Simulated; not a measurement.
# YRu2Si2, PBE: a self-consistent calculation at fixed positions

Program: an electronic-structure code (development build), plane waves with its own PAW datasets. The cell is a known structure type with other elements put in, then strained and with its atoms displaced. It was generated, and needn't be a real material.

## Input

Lengths are in Å, energies in eV and positions fractional. Keys for the starting density, mixing and convergence are left out.

```yaml
crystal:
  lattice:
    - [-0.004941, 3.961014, -0.041752]
    - [4.171845, -0.004941, -0.061812]
    - [2.155876, 2.026957, -4.845115]
  atoms:
    - { symbol: "Y", position: [0.96085, 0.061892, 0.008893] }
    - { symbol: Ru, position: [0.806167, 0.271018, 0.479793] }
    - { symbol: Ru, position: [0.225252, 0.72125, 0.501433] }
    - { symbol: Si, position: [0.397661, 0.397515, 0.222592] }
    - { symbol: Si, position: [0.647597, 0.653573, 0.745784] }
kpoints:
  mp_grid: { grid: [5, 5, 4], shift: [0.5, 0.5, 0.5] }
magnetization:
  spin_polarized: false
scf:
  occupations: { method: fermi_dirac }
  lower_state_search: "off"
hamiltonian:
  pseudopotentials: { kind: paw }
  xc: pbe
basis:
  ecutwfc: 420
```

## Result

- Free energy: -16880.6429 eV per cell, -3376.1286 eV per atom (its zero depends on the PAW datasets)
- Energy extrapolated to zero smearing: -16880.5988 eV per cell
- Valence electrons: 51
- k-points at the start of the run: 50
- Spin: not polarised

Electrons near each atom are the smooth valence density's integral over a sphere (radii in Å: Y 1.40, Ru 1.40, Si 1.40). The spheres may overlap, only waves up to 11 Å⁻¹ are summed, and the values aren't ionic charges.

| Atom | Electrons |
|---|---|
| Y 1 | 8.99 |
| Ru 2 | 15.60 |
| Ru 3 | 15.62 |
| Si 4 | 4.22 |
| Si 5 | 4.28 |

Long-wave Fourier components of the smooth valence density, as its integral over the cell times exp(-iG·r), in electrons:

| h k l | d, Å | Re | Im |
|---|---|---|---|
| 0 0 1 | 4.791 | -17.7 | -1.94 |
| 0 1 1 | 3.867 | 5.21 | -2.60 |
| 0 1 0 | 3.783 | 0.00 | -2.24 |
| 1 0 1 | 3.687 | -0.51 | 1.54 |
| 1 0 0 | 3.634 | 9.53 | 1.36 |
| 1 -1 0 | 2.876 | -12.4 | 5.30 |
| 1 1 1 | 2.868 | -10.7 | -1.15 |
| 0 1 2 | 2.573 | 4.23 | -2.08 |
| 1 0 2 | 2.512 | 6.69 | 0.63 |
| 1 1 2 | 2.500 | 19.5 | -0.36 |
| 0 1 -1 | 2.500 | 8.20 | -1.68 |
| 1 -1 -1 | 2.472 | 18.3 | -0.24 |
| 1 0 -1 | 2.461 | -0.42 | 1.82 |
| 1 -1 1 | 2.460 | 19.0 | 1.18 |

This state isn't known to be the ground state.
